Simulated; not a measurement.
# Ca2O4H4, a composed functional: a self-consistent calculation at fixed positions

Program: an electronic-structure code (development build), plane waves with its own PAW datasets. The cell is a known structure type with other elements put in, at an estimated volume, with no exact symmetry. It was generated, and needn't be a real material.

## Input

Lengths are in Å, energies in eV and positions fractional. Keys for the starting density, mixing and convergence are left out.

```yaml
crystal:
  lattice:
    - [-0.11915684, 6.13078655, -0.10184066]
    - [-3.46338832, 0.0687897, 0.03312412]
    - [-0.04525617, -0.08033248, 4.93018972]
  atoms:
    - { symbol: Ca, position: [0.000434, 0.999388, 0.000881] }
    - { symbol: Ca, position: [0.500884, 0.502055, 0.002037] }
    - { symbol: O, position: [0.336461, 0.996396, 0.75012] }
    - { symbol: O, position: [0.833873, 0.503695, 0.745632] }
    - { symbol: O, position: [0.16568, 0.49901, 0.252837] }
    - { symbol: O, position: [0.66601, 0.002601, 0.2545] }
    - { symbol: H, position: [0.334656, 0.003991, 0.547967] }
    - { symbol: H, position: [0.835523, 0.498904, 0.552827] }
    - { symbol: H, position: [0.168633, 0.497552, 0.451789] }
    - { symbol: H, position: [0.664192, 0.003487, 0.452538] }
kpoints:
  mp_grid: { grid: [3, 5, 4], shift: [0.0, 0.0, 0.5] }
magnetization:
  spin_polarized: false
scf:
  occupations: { method: fermi_dirac, width: 0.0983 }
  lower_state_search: "off"
hamiltonian:
  pseudopotentials: { kind: paw }
  xc: { exchange: rpw86, correlation: pbe }
basis:
  ecutwfc: 420
```

## Result

- Free energy: -6037.6150 eV per cell, -603.7615 eV per atom (its zero depends on the PAW datasets)
- Energy extrapolated to zero smearing: -6037.6150 eV per cell
- Valence electrons: 48
- k-points at the start of the run: 30
- Spin: not polarised

Electrons near each atom are the smooth valence density's integral over a sphere (radii in Å: Ca 1.40, O 0.95, H 0.66). The spheres may overlap, only waves up to 11 Å⁻¹ are summed, and the values aren't ionic charges.

| Atom | Electrons |
|---|---|
| Ca 1 | 8.59 |
| Ca 2 | 8.60 |
| O 3 | 5.83 |
| O 4 | 5.87 |
| O 5 | 5.84 |
| O 6 | 5.85 |
| H 7 | 0.98 |
| H 8 | 1.10 |
| H 9 | 1.02 |
| H 10 | 1.03 |

Long-wave Fourier components of the smooth valence density, as its integral over the cell times exp(-iG·r), in electrons:

| h k l | d, Å | Re | Im |
|---|---|---|---|
| 1 0 0 | 6.125 | -0.09 | 0.07 |
| 0 0 1 | 4.928 | 12.1 | -0.12 |
| 1 0 -1 | 3.904 | 0.03 | -0.13 |
| 1 0 1 | 3.778 | -0.10 | -0.16 |
| 0 1 0 | 3.461 | -0.01 | 0.18 |
| 1 1 0 | 3.066 | 1.12 | -0.04 |
| 2 0 0 | 3.062 | 1.53 | -0.03 |
| 1 -1 0 | 2.963 | 0.98 | 0.01 |
| 0 1 1 | 2.859 | -0.23 | 0.14 |
| 0 1 -1 | 2.806 | 0.38 | 0.09 |
| 2 0 -1 | 2.641 | 26.2 | -0.02 |
| 1 1 1 | 2.604 | 25.7 | -0.36 |
| 1 1 -1 | 2.602 | -3.70 | 0.02 |
| 1 -1 -1 | 2.577 | -3.62 | 0.04 |

This state isn't known to be the ground state.
